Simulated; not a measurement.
# B6VGa, a composed functional: a self-consistent calculation at fixed positions

Program: an electronic-structure code (development build), plane waves with its own PAW datasets. The cell is a crystal's, with a point defect. It was generated, and needn't be a real material.

## Input

Lengths are in Å, energies in eV and positions fractional. Keys for the starting density, mixing and convergence are left out.

```yaml
crystal:
  lattice:
    - [4.603616, -0.063392, -0.020484]
    - [-0.063392, 4.537041, 0.046737]
    - [-0.020484, 0.046737, 4.536813]
  atoms:
    - { symbol: B, position: [0.20898, 0.510442, 0.49529] }
    - { symbol: B, position: [0.495081, 0.2216, 0.497478] }
    - { symbol: B, position: [0.794013, 0.500506, 0.492647] }
    - { symbol: B, position: [0.49673, 0.778274, 0.495814] }
    - { symbol: B, position: [0.499497, 0.50015, 0.207796] }
    - { symbol: B, position: [0.503088, 0.501209, 0.775805] }
    - { symbol: V, position: [0.995887, 0.00159, 0.004452] }
    - { symbol: Ga, position: [0.931444, 0.847821, 0.518837] }
kpoints:
  mp_grid: { grid: [4, 4, 4], shift: [0.0, 0.5, 0.5] }
magnetization:
  spin_polarized: false
scf:
  occupations: { method: fermi_dirac }
  lower_state_search: "off"
hamiltonian:
  pseudopotentials: { kind: paw }
  xc: { exchange: { pbe: 0.53, rpbe: 0.47 }, correlation: pbe }
basis:
  ecutwfc: 420
```

## Result

- Free energy: -7628.9080 eV per cell, -953.6135 eV per atom (its zero depends on the PAW datasets)
- Energy extrapolated to zero smearing: -7628.7629 eV per cell
- Valence electrons: 44
- k-points at the start of the run: 32
- Spin: not polarised

Electrons near each atom are the smooth valence density's integral over a sphere (radii in Å: B 1.15, V 1.40, Ga 1.40). The spheres may overlap, only waves up to 11 Å⁻¹ are summed, and the values aren't ionic charges.

| Atom | Electrons |
|---|---|
| B 1 | 3.17 |
| B 2 | 3.02 |
| B 3 | 3.51 |
| B 4 | 3.26 |
| B 5 | 3.03 |
| B 6 | 3.08 |
| V 7 | 11.80 |
| Ga 8 | 13.23 |

Long-wave Fourier components of the smooth valence density, as its integral over the cell times exp(-iG·r), in electrons:

| h k l | d, Å | Re | Im |
|---|---|---|---|
| 1 0 0 | 4.602 | 12.9 | 4.75 |
| 0 0 1 | 4.536 | -8.10 | 0.81 |
| 0 1 0 | 4.535 | 8.92 | 8.97 |
| 1 -1 0 | 3.276 | 18.9 | -4.57 |
| 1 0 -1 | 3.244 | 2.24 | -4.41 |
| 0 1 1 | 3.240 | 4.17 | -7.37 |
| 1 0 1 | 3.217 | 1.27 | -2.83 |
| 1 1 0 | 3.187 | 12.2 | 9.41 |
| 0 1 -1 | 3.175 | 5.94 | -8.27 |
| 1 -1 -1 | 2.682 | 1.30 | 3.81 |
| 1 -1 1 | 2.630 | 2.27 | 5.21 |
| 1 1 1 | 2.618 | 6.31 | -7.95 |
| 1 1 -1 | 2.597 | 8.23 | -8.00 |
| 2 0 0 | 2.301 | 13.8 | 6.37 |

This state isn't known to be the ground state.
